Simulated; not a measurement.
# Os2Se2Tl, r2SCAN: a self-consistent calculation at fixed positions

Program: an electronic-structure code (development build), plane waves with its own PAW datasets. The cell is a known structure type with other elements put in, at an estimated volume. It was generated, and needn't be a real material.

## Input

Lengths are in Å, energies in eV and positions fractional. Keys for the starting density, mixing and convergence are left out.

```yaml
crystal:
  lattice:
    - [0.0, 4.045179, 0.0]
    - [4.045179, 0.0, 0.0]
    - [2.02259, 2.02259, -6.811305]
  atoms:
    - { symbol: Os, position: [0.75, 0.25, 0.5] }
    - { symbol: Os, position: [0.25, 0.75, 0.5] }
    - { symbol: Se, position: [0.36, 0.36, 0.28] }
    - { symbol: Se, position: [0.64, 0.64, 0.72] }
    - { symbol: Tl, position: [0.0, 0.0, 0.0] }
kpoints:
  mp_grid: { grid: [5, 5, 3], shift: [0.5, 0.5, 0.0] }
magnetization:
  spin_polarized: false
scf:
  occupations: { method: fermi_dirac }
  lower_state_search: "off"
hamiltonian:
  pseudopotentials: { kind: paw }
  xc: r2scan
basis:
  ecutwfc: 500
```

## Result

- Free energy: -45208.6723 eV per cell, -9041.7345 eV per atom (its zero depends on the PAW datasets)
- Energy extrapolated to zero smearing: -45208.6159 eV per cell
- Valence electrons: 77
- k-points at the start of the run: 24
- Spin: not polarised

Electrons near each atom are the smooth valence density's integral over a sphere (radii in Å: Os 1.40, Se 1.40, Tl 1.40). The spheres may overlap, only waves up to 11 Å⁻¹ are summed, and the values aren't ionic charges.

| Atom | Electrons |
|---|---|
| Os 1 | 14.92 |
| Os 2 | 14.92 |
| Se 3 | 15.27 |
| Se 4 | 15.27 |
| Tl 5 | 11.14 |

Long-wave Fourier components of the smooth valence density, as its integral over the cell times exp(-iG·r), in electrons:

| h k l | d, Å | Re | Im |
|---|---|---|---|
| 0 0 1 | 6.811 | -22.7 | 0.00 |
| 0 1 0 | 3.878 | -7.21 | 0.00 |
| 0 1 1 | 3.878 | -7.21 | 0.00 |
| 1 0 0 | 3.878 | -7.21 | 0.00 |
| 1 0 1 | 3.878 | -7.21 | 0.00 |
| 0 0 2 | 3.406 | 6.52 | 0.00 |
| 0 1 2 | 3.021 | 26.0 | 0.00 |
| 0 1 -1 | 3.021 | 26.0 | 0.00 |
| 1 0 2 | 3.021 | 26.0 | 0.00 |
| 1 0 -1 | 3.021 | 26.0 | 0.00 |
| 1 1 1 | 2.860 | 10.3 | 0.00 |
| 1 -1 0 | 2.860 | 10.3 | 0.00 |
| 1 1 0 | 2.637 | 18.0 | 0.00 |
| 1 1 2 | 2.637 | 18.0 | 0.00 |

This state isn't known to be the ground state.
